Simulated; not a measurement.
# Ni2C, a composed functional: a self-consistent calculation at fixed positions

Program: an electronic-structure code (development build), plane waves with its own PAW datasets. The cell is a known structure type with other elements put in, at an estimated volume. It was generated, and needn't be a real material.

## Input

Lengths are in Å, energies in eV and positions fractional. Keys for the starting density, mixing and convergence are left out.

```yaml
crystal:
  lattice:
    - [2.681924, 0.0, 0.0]
    - [-1.340962, 2.322619, 0.0]
    - [0.0, 0.0, 4.371444]
  atoms:
    - { symbol: Ni, position: [0.33333, 0.66667, 0.261] }
    - { symbol: Ni, position: [0.66667, 0.33333, 0.796] }
    - { symbol: C, position: [0.0, 0.0, 0.028] }
kpoints:
  mp_grid: { grid: [5, 5, 3], shift: [0, 0, 0] }
magnetization:
  spin_polarized: false
scf:
  occupations: { method: fermi_dirac }
hamiltonian:
  pseudopotentials: { kind: paw }
  xc: { exchange: pbe, correlation: pbe, exx: { coeff: 0.147 } }
basis:
  ecutwfc: 420
```

## Result

The hybrid ran on the mesh above. Its free energy and density were then corrected to a 8×8×4 mesh, by adding the change that a PBE run showed between the two meshes.

- Free energy: -11926.7680 eV per cell, -3975.5893 eV per atom (its zero depends on the PAW datasets)
- Valence electrons: 40
- k-points at the start of the run: 12
- Spin: not polarised

Electrons near each atom are the smooth valence density's integral over a sphere (radii in Å: Ni 1.38, C 1.06). The spheres may overlap, only waves up to 11 Å⁻¹ are summed, and the values aren't ionic charges.

| Atom | Electrons |
|---|---|
| Ni 1 | 18.71 |
| Ni 2 | 18.72 |
| C 3 | 4.34 |

Long-wave Fourier components of the smooth valence density, as its integral over the cell times exp(-iG·r), in electrons:

| h k l | d, Å | Re | Im |
|---|---|---|---|
| 0 0 1 | 4.371 | 6.38 | -1.15 |
| 0 1 0 | 2.323 | -10.1 | 0.00 |
| 1 0 0 | 2.323 | -10.1 | 0.00 |
| 1 -1 0 | 2.323 | -10.1 | 0.00 |
| 0 0 2 | 2.186 | -19.1 | 7.16 |
| 0 1 1 | 2.051 | 18.2 | -3.29 |
| 0 1 -1 | 2.051 | -18.1 | -3.28 |
| 1 0 1 | 2.051 | -18.1 | 3.28 |
| 1 0 -1 | 2.051 | 18.2 | 3.29 |
| 1 -1 1 | 2.051 | 18.2 | -3.29 |
| 1 -1 -1 | 2.051 | -18.1 | -3.28 |
| 0 1 2 | 1.592 | 11.2 | -4.20 |
| 0 1 -2 | 1.592 | 5.18 | 1.93 |
| 1 0 2 | 1.592 | 5.18 | -1.93 |

This state isn't known to be the ground state.
